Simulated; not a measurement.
# Ir2LiO6Ag3, PBE: a self-consistent calculation at fixed positions

Program: an electronic-structure code (development build), plane waves with its own PAW datasets. The cell is strained, with displaced atoms. It was generated, and needn't be a real material.

## Input

Lengths are in Å, energies in eV and positions fractional. Keys for the starting density, mixing and convergence are left out.

```yaml
crystal:
  lattice:
    - [2.72735, 4.600926, -0.11506]
    - [2.638338, -4.549497, 0.036626]
    - [1.919159, 0.1211, -6.551411]
  atoms:
    - { symbol: Ir, position: [0.333949, 0.663881, 0.008625] }
    - { symbol: Ir, position: [0.681962, 0.337301, 0.01067] }
    - { symbol: Li, position: [0.98245, 0.968615, 0.005677] }
    - { symbol: O, position: [0.392332, 0.381123, 0.821692] }
    - { symbol: O, position: [0.610381, 0.617003, 0.188064] }
    - { symbol: O, position: [0.714134, 0.056997, 0.828624] }
    - { symbol: O, position: [0.956444, 0.292421, 0.159695] }
    - { symbol: O, position: [0.286284, 0.945727, 0.162473] }
    - { symbol: O, position: [0.068119, 0.752344, 0.829758] }
    - { symbol: Ag, position: [0.84736, 0.168206, 0.491544] }
    - { symbol: Ag, position: [0.148915, 0.820033, 0.509152] }
    - { symbol: Ag, position: [0.497607, 0.502756, 0.497279] }
kpoints:
  mp_grid: { grid: [4, 4, 3], shift: [0.0, 0.0, 0.0] }
magnetization:
  spin_polarized: false
scf:
  occupations: { method: fermi_dirac }
  lower_state_search: "off"
hamiltonian:
  pseudopotentials: { kind: paw }
  xc: pbe
basis:
  ecutwfc: 420
```

## Result

- Free energy: -50243.5360 eV per cell, -4186.9613 eV per atom (its zero depends on the PAW datasets)
- Energy extrapolated to zero smearing: -50243.3998 eV per cell
- Valence electrons: 130
- k-points at the start of the run: 26
- Spin: not polarised

Electrons near each atom are the smooth valence density's integral over a sphere (radii in Å: Ir 1.40, Li 1.40, O 0.95, Ag 1.40). The spheres may overlap, only waves up to 11 Å⁻¹ are summed, and the values aren't ionic charges.

| Atom | Electrons |
|---|---|
| Ir 1 | 16.06 |
| Ir 2 | 15.96 |
| Li 3 | 3.60 |
| O 4 | 5.54 |
| O 5 | 5.61 |
| O 6 | 5.59 |
| O 7 | 5.67 |
| O 8 | 5.63 |
| O 9 | 5.58 |
| Ag 10 | 17.97 |
| Ag 11 | 17.98 |
| Ag 12 | 18.11 |

Long-wave Fourier components of the smooth valence density, as its integral over the cell times exp(-iG·r), in electrons:

| h k l | d, Å | Re | Im |
|---|---|---|---|
| 0 0 1 | 6.520 | -3.27 | -1.83 |
| 1 -1 0 | 4.573 | -9.84 | 0.76 |
| 1 0 0 | 4.490 | -7.64 | 0.13 |
| 0 1 0 | 4.455 | -11.6 | 1.36 |
| 1 0 1 | 4.287 | -9.50 | 1.06 |
| 0 1 1 | 4.176 | -9.27 | 1.74 |
| 1 -1 1 | 3.801 | -10.2 | -0.12 |
| 1 -1 -1 | 3.689 | -14.4 | -1.13 |
| 0 1 -1 | 3.325 | -6.25 | -2.70 |
| 1 0 -1 | 3.300 | -11.2 | -0.67 |
| 0 0 2 | 3.260 | 47.4 | -2.46 |
| 1 0 2 | 3.067 | -6.10 | 0.16 |
| 0 1 2 | 2.997 | -6.92 | 1.76 |
| 1 -1 2 | 2.696 | -9.27 | 3.66 |

This state isn't known to be the ground state.
